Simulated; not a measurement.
# Ni2S2Tl, a composed functional: a self-consistent calculation at fixed positions

Program: an electronic-structure code (development build), plane waves with its own PAW datasets. The cell is strained, with displaced atoms. It was generated, and needn't be a real material.

## Input

Lengths are in Å, energies in eV and positions fractional. Keys for the starting density, mixing and convergence are left out.

```yaml
crystal:
  lattice:
    - [-0.01506, 3.723519, 0.012342]
    - [3.684751, -0.01506, -0.038217]
    - [1.899196, 1.833449, -6.13368]
  atoms:
    - { symbol: Ni, position: [0.752784, 0.239609, 0.523821], spin: 2.0 }
    - { symbol: Ni, position: [0.282043, 0.738071, 0.492594], spin: 2.0 }
    - { symbol: S, position: [0.374847, 0.339718, 0.285344], spin: 0.0 }
    - { symbol: S, position: [0.593019, 0.672219, 0.69015], spin: 0.0 }
    - { symbol: Tl, position: [0.01222, 0.001456, 0.014696], spin: 0.0 }
kpoints:
  mp_grid: { grid: [5, 5, 3], shift: [0, 0, 0] }
magnetization:
  spin_polarized: true
scf:
  occupations: { method: fermi_dirac, width: 0.0264 }
hamiltonian:
  pseudopotentials: { kind: paw }
  xc:
    exchange: pbe
    correlation: pbe
    exx: { coeff: 0.255, omega: 0.235 }
basis:
  ecutwfc: 420
```

## Result

- Free energy: -24929.1389 eV per cell, -4985.8278 eV per atom (its zero depends on the PAW datasets)
- Energy extrapolated to zero smearing: -24929.1382 eV per cell
- Valence electrons: 61
- k-points at the start of the run: 38
- Spin: collinear
- Total spin moment of the cell: about 3.0 μB

Electrons near each atom are the smooth valence density's integral over a sphere (radii in Å: Ni 1.38, S 1.32, Tl 1.40). The spheres may overlap, only waves up to 11 Å⁻¹ are summed, and the values aren't ionic charges. The spin moments are the program's own, from other spheres that don't overlap.

| Atom | Electrons | Spin moment, μB |
|---|---|---|
| Ni 1 | 18.15 | 1.18 |
| Ni 2 | 18.36 | 1.09 |
| S 3 | 5.54 | 0.25 |
| S 4 | 5.99 | 0.20 |
| Tl 5 | 11.18 | 0.03 |

Long-wave Fourier components of the smooth valence density, as its integral over the cell times exp(-iG·r), in electrons:

| h k l | d, Å | Re | Im |
|---|---|---|---|
| 0 0 1 | 6.120 | -25.2 | 0.49 |
| 1 0 0 | 3.569 | 0.20 | -0.86 |
| 1 0 1 | 3.556 | 5.35 | -1.75 |
| 0 1 1 | 3.548 | 6.48 | -0.95 |
| 0 1 0 | 3.508 | 4.53 | 0.07 |
| 0 0 2 | 3.060 | 29.3 | -4.78 |
| 0 1 2 | 2.763 | 5.00 | -0.56 |
| 1 0 -1 | 2.759 | 15.0 | -0.11 |
| 1 0 2 | 2.741 | 12.9 | -1.09 |
| 0 1 -1 | 2.706 | 7.89 | -0.29 |
| 1 -1 0 | 2.629 | -15.2 | 4.68 |
| 1 1 1 | 2.608 | -15.4 | 1.81 |
| 1 -1 -1 | 2.433 | 29.2 | -2.91 |
| 1 1 2 | 2.408 | 27.5 | -5.09 |

This state isn't known to be the ground state.
